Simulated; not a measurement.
# Tl2C2P, r2SCAN: a self-consistent calculation at fixed positions

Program: an electronic-structure code (development build), plane waves with its own PAW datasets. The cell is a crystal's, with a point defect. It was generated, and needn't be a real material.

## Input

Lengths are in Å, energies in eV and positions fractional. Keys for the starting density, mixing and convergence are left out.

```yaml
crystal:
  lattice:
    - [8.768493, 0.007074, -0.003915]
    - [0.003537, 4.382877, 0.000989]
    - [-0.001958, 0.000989, 4.382273]
  atoms:
    - { symbol: Tl, position: [0.000783, 0.002126, 0.991799] }
    - { symbol: Tl, position: [0.495375, 0.00115, 0.003373] }
    - { symbol: C, position: [0.254865, 0.503684, 0.493619] }
    - { symbol: C, position: [0.750801, 0.505182, 0.496201] }
    - { symbol: P, position: [0.797367, 0.95951, 0.488297] }
kpoints:
  mp_grid: { grid: [2, 4, 4], shift: [0.5, 0.0, 0.0] }
magnetization:
  spin_polarized: false
scf:
  occupations: { method: fermi_dirac }
  lower_state_search: "off"
hamiltonian:
  pseudopotentials: { kind: paw }
  xc: r2scan
basis:
  ecutwfc: 500
```

## Result

- Free energy: -24166.2820 eV per cell, -4833.2564 eV per atom (its zero depends on the PAW datasets)
- Energy extrapolated to zero smearing: -24166.1666 eV per cell
- Valence electrons: 39
- k-points at the start of the run: 16
- Spin: not polarised

Electrons near each atom are the smooth valence density's integral over a sphere (radii in Å: Tl 1.40, C 1.06, P 1.39). The spheres may overlap, only waves up to 11 Å⁻¹ are summed, and the values aren't ionic charges.

| Atom | Electrons |
|---|---|
| Tl 1 | 11.15 |
| Tl 2 | 11.08 |
| C 3 | 2.90 |
| C 4 | 3.17 |
| P 5 | 4.27 |

Long-wave Fourier components of the smooth valence density, as its integral over the cell times exp(-iG·r), in electrons:

| h k l | d, Å | Re | Im |
|---|---|---|---|
| 1 0 0 | 8.768 | 1.23 | 3.82 |
| 2 0 0 | 4.384 | 9.99 | 2.31 |
| 0 1 0 | 4.383 | 15.5 | 0.77 |
| 0 0 1 | 4.382 | 9.46 | -0.13 |
| 1 1 0 | 3.923 | 0.17 | 2.28 |
| 1 0 -1 | 3.921 | -0.85 | -3.52 |
| 1 0 1 | 3.919 | -0.56 | -2.37 |
| 1 -1 0 | 3.918 | 1.59 | 1.97 |
| 2 1 0 | 3.102 | 17.0 | 0.48 |
| 2 0 -1 | 3.101 | 20.1 | -1.29 |
| 0 1 1 | 3.100 | 17.1 | -0.52 |
| 0 1 -1 | 3.098 | 17.0 | -0.99 |
| 2 0 1 | 3.098 | 20.2 | -0.36 |
| 2 -1 0 | 3.097 | 17.6 | 1.84 |

This state isn't known to be the ground state.
